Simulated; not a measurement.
# O16In8Ag8, r2SCAN: a self-consistent calculation at fixed positions

Program: an electronic-structure code (development build), plane waves with its own PAW datasets. The cell is disordered. It was generated, and needn't be a real material.

## Input

Lengths are in Å, energies in eV and positions fractional. Keys for the starting density, mixing and convergence are left out.

```yaml
crystal:
  lattice:
    - [8.832878, -0.238549, -0.015892]
    - [-1.387642, 7.660092, 0.639619]
    - [-0.006732, 2.474459, 8.019497]
  atoms:
    - { symbol: O, position: [0.980562, 0.837208, 0.090838] }
    - { symbol: O, position: [0.610155, 0.913652, 0.489013] }
    - { symbol: O, position: [0.687041, 0.909697, 0.156195] }
    - { symbol: O, position: [0.443073, 0.528791, 0.564052] }
    - { symbol: O, position: [0.524841, 0.900024, 0.002043] }
    - { symbol: O, position: [0.945684, 0.790281, 0.881207] }
    - { symbol: O, position: [0.688987, 0.648114, 0.270851] }
    - { symbol: O, position: [0.54305, 0.385113, 0.922249] }
    - { symbol: O, position: [0.518507, 0.804531, 0.330024] }
    - { symbol: O, position: [0.169065, 0.584102, 0.787757] }
    - { symbol: O, position: [0.056003, 0.676082, 0.593868] }
    - { symbol: O, position: [0.313814, 0.34224, 0.207499] }
    - { symbol: O, position: [0.122321, 0.842419, 0.722657] }
    - { symbol: O, position: [0.947708, 0.48135, 0.798009] }
    - { symbol: O, position: [0.778745, 0.622886, 0.049247] }
    - { symbol: O, position: [0.53296, 0.432879, 0.137871] }
    - { symbol: In, position: [0.330997, 0.817096, 0.537201] }
    - { symbol: In, position: [0.247662, 0.898138, 0.971585] }
    - { symbol: In, position: [0.434421, 0.09973, 0.17278] }
    - { symbol: In, position: [0.273984, 0.310611, 0.817868] }
    - { symbol: In, position: [0.01275, 0.201795, 0.595331] }
    - { symbol: In, position: [0.693038, 0.988196, 0.740417] }
    - { symbol: In, position: [0.424173, 0.648978, 0.894816] }
    - { symbol: In, position: [0.053726, 0.512147, 0.070267] }
    - { symbol: Ag, position: [0.672208, 0.260118, 0.381576] }
    - { symbol: Ag, position: [0.7684, 0.252804, 0.04086] }
    - { symbol: Ag, position: [0.34599, 0.208132, 0.521148] }
    - { symbol: Ag, position: [0.696857, 0.407474, 0.668821] }
    - { symbol: Ag, position: [0.879554, 0.887227, 0.476314] }
    - { symbol: Ag, position: [0.094036, 0.116367, 0.160288] }
    - { symbol: Ag, position: [0.939055, 0.571943, 0.37235] }
    - { symbol: Ag, position: [0.278986, 0.588072, 0.315618] }
kpoints:
  mp_grid: { grid: [2, 3, 3], shift: [0.5, 0.0, 0.0] }
magnetization:
  spin_polarized: false
scf:
  occupations: { method: fermi_dirac }
  lower_state_search: "off"
hamiltonian:
  pseudopotentials: { kind: paw }
  xc: r2scan
basis:
  ecutwfc: 500
```

## Result

- Free energy: -114767.0445 eV per cell, -3586.4701 eV per atom (its zero depends on the PAW datasets)
- Energy extrapolated to zero smearing: -114766.7710 eV per cell
- Valence electrons: 352
- k-points at the start of the run: 9
- Spin: not polarised

Electrons near each atom are the smooth valence density's integral over a sphere (radii in Å: O 0.95, In 1.40, Ag 1.40). The spheres may overlap, only waves up to 11 Å⁻¹ are summed, and the values aren't ionic charges.

| Atom | Electrons |
|---|---|
| O 1 | 5.37 |
| O 2 | 5.42 |
| O 3 | 5.25 |
| O 4 | 5.42 |
| O 5 | 5.42 |
| O 6 | 5.28 |
| O 7 | 5.22 |
| O 8 | 5.45 |
| O 9 | 5.33 |
| O 10 | 5.47 |
| O 11 | 5.37 |
| O 12 | 5.43 |
| O 13 | 5.38 |
| O 14 | 5.36 |
| O 15 | 5.24 |
| O 16 | 5.33 |
| In 17 | 11.27 |
| In 18 | 11.36 |
| In 19 | 11.28 |
| In 20 | 11.34 |
| In 21 | 11.29 |
| In 22 | 11.25 |
| In 23 | 11.30 |
| In 24 | 11.26 |
| Ag 25 | 17.89 |
| Ag 26 | 17.86 |
| Ag 27 | 17.88 |
| Ag 28 | 17.81 |
| Ag 29 | 17.82 |
| Ag 30 | 17.89 |
| Ag 31 | 17.91 |
| Ag 32 | 17.90 |

Long-wave Fourier components of the smooth valence density, as the integral over the cell of the density times exp(-iG·r), in electrons:

| h k l | d, Å | Re | Im |
|---|---|---|---|
| 1 0 0 | 8.628 | -0.20 | -0.35 |
| 0 0 1 | 7.785 | -13.1 | -21.7 |
| 0 1 0 | 7.094 | -15.5 | -8.99 |
| 0 1 1 | 6.615 | -2.90 | -6.32 |
| 1 -1 0 | 6.170 | -16.9 | -17.4 |
| 1 0 1 | 5.996 | 3.79 | -7.43 |
| 1 -1 -1 | 5.647 | -7.54 | 3.88 |
| 1 0 -1 | 5.587 | -0.40 | -7.67 |
| 1 1 0 | 4.979 | 9.98 | 20.9 |
| 1 1 1 | 4.926 | 9.50 | -5.31 |
| 0 1 -1 | 4.477 | 1.87 | -1.00 |
| 2 0 0 | 4.314 | -16.9 | 8.48 |
| 1 -1 1 | 4.297 | -4.81 | 3.47 |
| 0 1 2 | 4.123 | -8.74 | -23.9 |

This state isn't known to be the ground state.
